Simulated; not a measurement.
# O8W2Co2, PBE +U: a self-consistent calculation at fixed positions

Program: an electronic-structure code (development build), plane waves with its own PAW datasets. The cell matches entry 8103677 of the Crystallography Open Database, at 0.960 times its volume per atom.

## Input

Lengths are in Å, energies in eV and positions fractional. Keys for the starting density, mixing and convergence are left out.

```yaml
crystal:
  lattice:
    - [4.60710438, 0.0, 0.0]
    - [0.0, 5.61094367, 0.0]
    - [0.0, 0.0, 4.88502234]
  atoms:
    - { symbol: O, position: [0.254, 0.3757, 0.3939] }
    - { symbol: O, position: [0.746, 0.3757, 0.1061] }
    - { symbol: O, position: [0.746, 0.6243, 0.6061] }
    - { symbol: O, position: [0.254, 0.6243, 0.8939] }
    - { symbol: W, position: [0.0, 0.1773, 0.25], spin: 1.0 }
    - { symbol: W, position: [0.0, 0.8227, 0.75], spin: -1.0 }
    - { symbol: O, position: [0.2176, 0.108, 0.9321] }
    - { symbol: O, position: [0.7824, 0.108, 0.5679] }
    - { symbol: O, position: [0.7824, 0.892, 0.0679] }
    - { symbol: O, position: [0.2176, 0.892, 0.4321] }
    - { symbol: Co, position: [0.5, 0.6712, 0.25], spin: 3.0 }
    - { symbol: Co, position: [0.5, 0.3288, 0.75], spin: -3.0 }
kpoints:
  mp_grid: { grid: [4, 3, 4], shift: [0.0, 0.0, 0.0] }
magnetization:
  spin_polarized: true
scf:
  occupations: { method: fermi_dirac }
hamiltonian:
  pseudopotentials: { kind: paw }
  xc: pbe
  hubbard:
    projectors: all-electron-ortho-atomic
    sites: [{ species: Co, l: d, u_eff: 2.22 }]
basis:
  ecutwfc: 420
```

## Result

- Free energy: -35560.2513 eV per cell, -2963.3543 eV per atom (its zero depends on the PAW datasets)
- Energy extrapolated to zero smearing: -35560.2513 eV per cell
- Valence electrons: 110
- k-points at the start of the run: 20
- Spin: collinear
- Total spin moment of the cell: about 0.0 μB

Electrons near each atom are the smooth valence density's integral over a sphere (radii in Å: O 0.95, W 1.40, Co 1.39). The spheres may overlap, only waves up to 11 Å⁻¹ are summed, and the values aren't ionic charges. The spin moments are the program's own, from other spheres that don't overlap.

| Atom | Electrons | Spin moment, μB |
|---|---|---|
| O 1 | 5.84 | 0.00 |
| O 2 | 5.84 | 0.00 |
| O 3 | 5.84 | 0.00 |
| O 4 | 5.84 | 0.00 |
| W 5 | 13.98 | -0.01 |
| W 6 | 13.98 | 0.01 |
| O 7 | 5.85 | -0.03 |
| O 8 | 5.85 | -0.03 |
| O 9 | 5.85 | 0.03 |
| O 10 | 5.85 | 0.03 |
| Co 11 | 16.53 | 2.49 |
| Co 12 | 16.53 | -2.49 |

Long-wave Fourier components of the smooth valence density, as its integral over the cell times exp(-iG·r), in electrons:

| h k l | d, Å | Re | Im |
|---|---|---|---|
| 0 1 0 | 5.611 | -3.11 | 0.00 |
| 1 0 0 | 4.607 | -5.18 | 0.00 |
| 0 1 1 | 3.684 | 4.83 | 0.00 |
| 0 1 -1 | 3.684 | -4.83 | 0.00 |
| 1 1 0 | 3.561 | 23.5 | 0.00 |
| 1 -1 0 | 3.561 | 23.5 | 0.00 |
| 1 1 1 | 2.877 | -32.6 | 0.00 |
| 1 1 -1 | 2.877 | 32.4 | 0.00 |
| 1 -1 1 | 2.877 | 32.6 | 0.00 |
| 1 -1 -1 | 2.877 | -32.4 | 0.00 |
| 0 2 0 | 2.805 | -17.6 | 0.00 |
| 0 0 2 | 2.442 | -19.4 | 0.00 |
| 0 2 1 | 2.433 | -11.6 | 0.00 |
| 0 2 -1 | 2.433 | 11.6 | 0.00 |

This state isn't known to be the ground state.
